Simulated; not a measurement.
# Sb4As2S4, a composed functional: a self-consistent calculation at fixed positions

Program: an electronic-structure code (development build), plane waves with its own PAW datasets. The cell is a slab in vacuum. It was generated, and needn't be a real material.

## Input

Lengths are in Å, energies in eV and positions fractional. Keys for the starting density, mixing and convergence are left out.

```yaml
crystal:
  lattice:
    - [4.035335, 0.0, 0.0]
    - [-2.088273, 5.464137, 0.0]
    - [0.0, 0.0, 26.3243286]
  atoms:
    - { symbol: Sb, position: [0.137337, 0.712953, 0.42134702] }
    - { symbol: Sb, position: [0.312352, 0.25344, 0.58535917] }
    - { symbol: Sb, position: [0.867016, 0.234901, 0.32289523] }
    - { symbol: Sb, position: [0.543639, 0.682364, 0.66502944] }
    - { symbol: As, position: [0.599295, 0.757439, 0.48608643] }
    - { symbol: As, position: [0.80641, 0.183347, 0.50481796] }
    - { symbol: S, position: [0.308117, 0.166581, 0.39931563] }
    - { symbol: S, position: [0.143199, 0.799775, 0.60071421] }
    - { symbol: S, position: [0.654154, 0.819898, 0.33466412] }
    - { symbol: S, position: [0.787369, 0.159191, 0.67710478] }
kpoints:
  mp_grid: { grid: [5, 4, 1], shift: [0.5, 0.5, 0.0] }
magnetization:
  spin_polarized: false
scf:
  occupations: { method: gaussian, width: 0.0246 }
  lower_state_search: "off"
hamiltonian:
  pseudopotentials: { kind: paw }
  xc: { exchange: r2scan, correlation: pbe }
efield:
  axis: 3
  dipole_correction: true
basis:
  ecutwfc: 500
```

## Result

- Free energy: -39344.3859 eV per cell, -3934.4386 eV per atom (its zero depends on the PAW datasets)
- Energy extrapolated to zero smearing: -39344.3859 eV per cell
- Valence electrons: 114
- k-points at the start of the run: 10
- Spin: not polarised

Electrons near each atom are the smooth valence density's integral over a sphere (radii in Å: Sb 1.40, As 1.40, S 1.32). The spheres may overlap, only waves up to 11 Å⁻¹ are summed, and the values aren't ionic charges.

| Atom | Electrons |
|---|---|
| Sb 1 | 12.99 |
| Sb 2 | 12.85 |
| Sb 3 | 12.89 |
| Sb 4 | 12.78 |
| As 5 | 14.12 |
| As 6 | 13.88 |
| S 7 | 5.20 |
| S 8 | 5.28 |
| S 9 | 5.36 |
| S 10 | 5.16 |

Long-wave Fourier components of the smooth valence density, as its integral over the cell times exp(-iG·r), in electrons:

| h k l | d, Å | Re | Im |
|---|---|---|---|
| 0 0 1 | 26.324 | -84.9 | -0.62 |
| 0 0 2 | 13.162 | 25.2 | 0.35 |
| 0 0 3 | 8.775 | 13.2 | -0.49 |
| 0 0 4 | 6.581 | -8.61 | 3.03 |
| 0 1 0 | 5.464 | 7.32 | 0.37 |
| 0 1 1 | 5.350 | -10.7 | -5.89 |
| 0 1 -1 | 5.350 | -1.82 | 1.97 |
| 0 0 5 | 5.265 | -15.2 | -7.35 |
| 0 1 2 | 5.047 | 1.03 | 7.43 |
| 0 1 -2 | 5.047 | 7.57 | 0.54 |
| 0 1 3 | 4.638 | 17.0 | -0.97 |
| 0 1 -3 | 4.638 | -24.3 | -3.84 |
| 0 0 6 | 4.387 | 23.2 | 9.89 |
| 0 1 4 | 4.204 | -28.2 | -7.91 |

This state isn't known to be the ground state.
